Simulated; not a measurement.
# LaGe2Au2, r2SCAN: a self-consistent calculation at fixed positions

Program: an electronic-structure code (development build), plane waves with its own PAW datasets. The cell is a known structure type with other elements put in, at an estimated volume. It was generated, and needn't be a real material.

## Input

Lengths are in Å, energies in eV and positions fractional. Keys for the starting density, mixing and convergence are left out.

```yaml
crystal:
  lattice:
    - [0.0, 4.434213, 0.0]
    - [4.434213, 0.0, 0.0]
    - [2.217107, 2.217107, -5.204091]
  atoms:
    - { symbol: La, position: [0.0, 0.0, 0.0] }
    - { symbol: Ge, position: [0.39, 0.39, 0.22] }
    - { symbol: Ge, position: [0.61, 0.61, 0.78] }
    - { symbol: Au, position: [0.75, 0.25, 0.5] }
    - { symbol: Au, position: [0.25, 0.75, 0.5] }
kpoints:
  mp_grid: { grid: [5, 5, 4], shift: [0.5, 0.5, 0.5] }
magnetization:
  spin_polarized: false
scf:
  occupations: { method: fermi_dirac }
  lower_state_search: "off"
hamiltonian:
  pseudopotentials: { kind: paw }
  xc: r2scan
basis:
  ecutwfc: 500
```

## Result

- Free energy: -41200.6145 eV per cell, -8240.1229 eV per atom (its zero depends on the PAW datasets)
- Energy extrapolated to zero smearing: -41200.5955 eV per cell
- Valence electrons: 77
- k-points at the start of the run: 30
- Spin: not polarised

Electrons near each atom are the smooth valence density's integral over a sphere (radii in Å: La 1.40, Ge 1.40, Au 1.40). The spheres may overlap, only waves up to 11 Å⁻¹ are summed, and the values aren't ionic charges.

| Atom | Electrons |
|---|---|
| La 1 | 8.14 |
| Ge 2 | 13.22 |
| Ge 3 | 13.22 |
| Au 4 | 17.99 |
| Au 5 | 17.99 |

Long-wave Fourier components of the smooth valence density, as its integral over the cell times exp(-iG·r), in electrons:

| h k l | d, Å | Re | Im |
|---|---|---|---|
| 0 0 1 | 5.204 | -20.0 | 0.00 |
| 0 1 1 | 4.079 | -11.3 | 0.00 |
| 1 0 1 | 4.079 | -11.3 | 0.00 |
| 0 1 0 | 4.079 | -11.3 | 0.00 |
| 1 0 0 | 4.079 | -11.3 | 0.00 |
| 1 1 1 | 3.135 | -0.38 | 0.00 |
| 1 -1 0 | 3.135 | -0.38 | 0.00 |
| 1 0 2 | 2.732 | 12.1 | 0.00 |
| 0 1 2 | 2.732 | 12.1 | 0.00 |
| 0 1 -1 | 2.732 | 12.1 | 0.00 |
| 1 0 -1 | 2.732 | 12.1 | 0.00 |
| 1 1 0 | 2.686 | 27.7 | 0.00 |
| 1 1 2 | 2.686 | 27.7 | 0.00 |
| 1 -1 1 | 2.686 | 27.7 | 0.00 |

This state isn't known to be the ground state.
